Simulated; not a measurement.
# Ge5AgSe8, r2SCAN: a self-consistent calculation at fixed positions

Program: an electronic-structure code (development build), plane waves with its own PAW datasets. The cell is a known structure type with other elements put in, then strained and with its atoms displaced. It was generated, and needn't be a real material.

## Input

Lengths are in Å, energies in eV and positions fractional. Keys for the starting density, mixing and convergence are left out.

```yaml
crystal:
  lattice:
    - [5.82103, 0.08575, -0.226523]
    - [0.08575, 5.513091, -0.050583]
    - [-0.454434, -0.101476, 11.835408]
  atoms:
    - { symbol: Ge, position: [0.031519, 0.494487, 0.263909] }
    - { symbol: Ge, position: [0.478281, 0.984219, 0.7429] }
    - { symbol: Ge, position: [0.002253, 0.52975, 0.738653] }
    - { symbol: Ge, position: [0.486716, 0.98979, 0.275729] }
    - { symbol: Ag, position: [0.013443, 0.978907, 0.493541] }
    - { symbol: Ge, position: [0.463286, 0.515955, 0.028152] }
    - { symbol: Se, position: [0.219916, 0.21705, 0.104464] }
    - { symbol: Se, position: [0.252734, 0.808023, 0.897141] }
    - { symbol: Se, position: [0.763398, 0.756331, 0.118056] }
    - { symbol: Se, position: [0.767039, 0.235309, 0.877562] }
    - { symbol: Se, position: [0.747489, 0.724792, 0.598092] }
    - { symbol: Se, position: [0.680816, 0.311182, 0.367726] }
    - { symbol: Se, position: [0.294575, 0.292395, 0.61593] }
    - { symbol: Se, position: [0.311788, 0.670153, 0.388841] }
kpoints:
  mp_grid: { grid: [3, 3, 2], shift: [0.5, 0.0, 0.5] }
magnetization:
  spin_polarized: false
scf:
  occupations: { method: cold, width: 0.0126 }
  lower_state_search: "off"
hamiltonian:
  pseudopotentials: { kind: paw }
  xc: r2scan
basis:
  ecutwfc: 500
```

## Result

- Free energy: -72942.3644 eV per cell, -5210.1689 eV per atom (its zero depends on the PAW datasets)
- Energy extrapolated to zero smearing: -72942.3639 eV per cell
- Valence electrons: 217
- k-points at the start of the run: 9
- Spin: not polarised

Electrons near each atom are the smooth valence density's integral over a sphere (radii in Å: Ge 1.40, Ag 1.40, Se 1.40). The spheres may overlap, only waves up to 11 Å⁻¹ are summed, and the values aren't ionic charges.

| Atom | Electrons |
|---|---|
| Ge 1 | 12.75 |
| Ge 2 | 12.70 |
| Ge 3 | 12.66 |
| Ge 4 | 12.74 |
| Ag 5 | 17.98 |
| Ge 6 | 12.81 |
| Se 7 | 14.91 |
| Se 8 | 14.96 |
| Se 9 | 14.94 |
| Se 10 | 14.81 |
| Se 11 | 15.00 |
| Se 12 | 14.99 |
| Se 13 | 14.96 |
| Se 14 | 15.02 |

Long-wave Fourier components of the smooth valence density, as its integral over the cell times exp(-iG·r), in electrons:

| h k l | d, Å | Re | Im |
|---|---|---|---|
| 0 0 1 | 11.808 | -9.36 | -4.87 |
| 0 0 2 | 5.904 | -3.13 | 0.93 |
| 1 0 0 | 5.806 | -5.68 | -8.96 |
| 0 1 0 | 5.511 | -3.68 | 6.12 |
| 1 0 -1 | 5.376 | -12.1 | -7.75 |
| 1 0 1 | 5.059 | -12.7 | 2.44 |
| 0 1 -1 | 5.025 | -7.20 | -11.0 |
| 0 1 1 | 4.963 | -8.33 | 4.61 |
| 1 0 -2 | 4.308 | 4.84 | 1.52 |
| 0 1 -2 | 4.061 | 2.45 | 2.09 |
| 1 1 0 | 4.057 | -15.1 | 0.22 |
| 0 1 2 | 3.997 | 7.84 | 10.2 |
| 1 0 2 | 3.989 | 4.38 | -10.2 |
| 1 -1 0 | 3.940 | -8.76 | -3.60 |

This state isn't known to be the ground state.
